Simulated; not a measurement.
# Ru2Bi4, r2SCAN: a self-consistent calculation at fixed positions

Program: an electronic-structure code (development build), plane waves with its own PAW datasets. The cell is a known structure type with other elements put in, at an estimated volume. It was generated, and needn't be a real material.

## Input

Lengths are in Å, energies in eV and positions fractional. Keys for the starting density, mixing and convergence are left out.

```yaml
crystal:
  lattice:
    - [0.0, 4.142772, 0.0]
    - [6.56441157, -2.07138549, 0.0]
    - [1.07716181, 0.0, -5.54758847]
  atoms:
    - { symbol: Ru, position: [0.23124, 0.46248, 0.6517] }
    - { symbol: Ru, position: [0.76876, 0.53752, 0.3483] }
    - { symbol: Bi, position: [0.41717, 0.83434, 0.3019] }
    - { symbol: Bi, position: [0.58283, 0.16566, 0.6981] }
    - { symbol: Bi, position: [0.15928, 0.31856, 0.17996] }
    - { symbol: Bi, position: [0.84072, 0.68144, 0.82004] }
kpoints:
  mp_grid: { grid: [5, 3, 3], shift: [0.5, 0.5, 0.0] }
magnetization:
  spin_polarized: false
scf:
  occupations: { method: fermi_dirac }
  lower_state_search: "off"
hamiltonian:
  pseudopotentials: { kind: paw }
  xc: r2scan
basis:
  ecutwfc: 500
```

## Result

- Free energy: -61424.7017 eV per cell, -10237.4503 eV per atom (its zero depends on the PAW datasets)
- Energy extrapolated to zero smearing: -61424.6286 eV per cell
- Valence electrons: 92
- k-points at the start of the run: 23
- Spin: not polarised

Electrons near each atom are the smooth valence density's integral over a sphere (radii in Å: Ru 1.40, Bi 1.40). The spheres may overlap, only waves up to 11 Å⁻¹ are summed, and the values aren't ionic charges.

| Atom | Electrons |
|---|---|
| Ru 1 | 15.24 |
| Ru 2 | 15.24 |
| Bi 3 | 12.86 |
| Bi 4 | 12.86 |
| Bi 5 | 12.87 |
| Bi 6 | 12.87 |

Long-wave Fourier components of the smooth valence density, as its integral over the cell times exp(-iG·r), in electrons:

| h k l | d, Å | Re | Im |
|---|---|---|---|
| 0 1 0 | 6.444 | -25.5 | 0.00 |
| 0 0 1 | 5.548 | -13.3 | 0.00 |
| 0 1 1 | 4.667 | 11.7 | 0.00 |
| 1 0 0 | 3.944 | -3.78 | 0.00 |
| 1 -1 0 | 3.944 | -3.78 | 0.00 |
| 0 1 -1 | 3.857 | 2.08 | 0.00 |
| 1 0 1 | 3.307 | 3.10 | 0.00 |
| 1 -1 -1 | 3.307 | 3.10 | 0.00 |
| 0 2 0 | 3.222 | -0.96 | 0.00 |
| 1 -1 1 | 3.129 | 11.0 | 0.00 |
| 1 0 -1 | 3.129 | 11.0 | 0.00 |
| 0 2 1 | 3.050 | 4.95 | 0.00 |
| 1 -2 0 | 2.982 | -22.3 | 0.00 |
| 1 1 0 | 2.982 | -22.3 | 0.00 |

This state isn't known to be the ground state.
